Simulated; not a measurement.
# Cl6Ir2, r2SCAN with spin-orbit coupling: a self-consistent calculation at fixed positions

Program: an electronic-structure code (development build), plane waves with its own PAW datasets. The cell is a known structure type with other elements put in, at an estimated volume. It was generated, and needn't be a real material.

## Input

Lengths are in Å, energies in eV and positions fractional. Keys for the starting density, mixing and convergence are left out.

```yaml
crystal:
  lattice:
    - [3.014744, 5.2188, 0.0]
    - [3.014744, -5.2188, 0.0]
    - [2.009562, 0.0, -5.770665]
  atoms:
    - { symbol: Cl, position: [0.226, 0.226, 0.781] }
    - { symbol: Cl, position: [0.774, 0.774, 0.219] }
    - { symbol: Cl, position: [0.425, 0.075, 0.219] }
    - { symbol: Cl, position: [0.925, 0.575, 0.781] }
    - { symbol: Cl, position: [0.575, 0.925, 0.781] }
    - { symbol: Cl, position: [0.075, 0.425, 0.219] }
    - { symbol: Ir, position: [0.167, 0.833, 0.0], spin: 1, spin_axis: [0.32887, 0.0, -0.94438] }
    - { symbol: Ir, position: [0.833, 0.167, 0.0], spin: 1, spin_axis: [0.32887, 0.0, -0.94438] }
kpoints:
  mp_grid: { grid: [4, 4, 3], shift: [0.0, 0.0, 0.5] }
magnetization:
  noncollinear: true
  spin_orbit: true
scf:
  occupations: { method: gaussian, width: 0.0589 }
hamiltonian:
  pseudopotentials: { kind: paw_fr }
  xc: r2scan
basis:
  ecutwfc: 500
```

## Result

- Free energy: -30352.5966 eV per cell, -3794.0746 eV per atom (its zero depends on the PAW datasets)
- Energy extrapolated to zero smearing: -30352.5966 eV per cell
- Valence electrons: 76
- k-points at the start of the run: 17
- Spin: spinor wavefunctions, with every site's spin moment under 0.01 μB

Electrons near each atom are the smooth valence density's integral over a sphere (radii in Å: Cl 1.28, Ir 1.40). The spheres may overlap, only waves up to 11 Å⁻¹ are summed, and the values aren't ionic charges.

| Atom | Electrons |
|---|---|
| Cl 1 | 6.33 |
| Cl 2 | 6.33 |
| Cl 3 | 6.34 |
| Cl 4 | 6.34 |
| Cl 5 | 6.34 |
| Cl 6 | 6.34 |
| Ir 7 | 16.18 |
| Ir 8 | 16.18 |

Long-wave Fourier components of the smooth valence density, as its integral over the cell times exp(-iG·r), in electrons:

| h k l | d, Å | Re | Im |
|---|---|---|---|
| 0 0 1 | 5.771 | 35.5 | 0.00 |
| 1 -1 0 | 5.219 | -15.9 | 0.00 |
| 0 1 0 | 4.999 | 15.2 | 0.00 |
| 1 0 0 | 4.999 | 15.2 | 0.00 |
| 0 1 1 | 4.471 | 14.0 | 0.00 |
| 1 0 1 | 4.471 | 14.0 | 0.00 |
| 1 -1 1 | 3.871 | -12.3 | 0.00 |
| 1 -1 -1 | 3.871 | -12.3 | 0.00 |
| 0 1 -1 | 3.332 | 10.3 | 0.00 |
| 1 0 -1 | 3.332 | 10.3 | 0.00 |
| 1 1 1 | 2.970 | 17.7 | 0.00 |
| 1 -2 0 | 2.969 | -18.6 | 0.00 |
| 2 -1 0 | 2.969 | -18.6 | 0.00 |
| 0 1 2 | 2.885 | 8.72 | 0.00 |

This state isn't known to be the ground state.
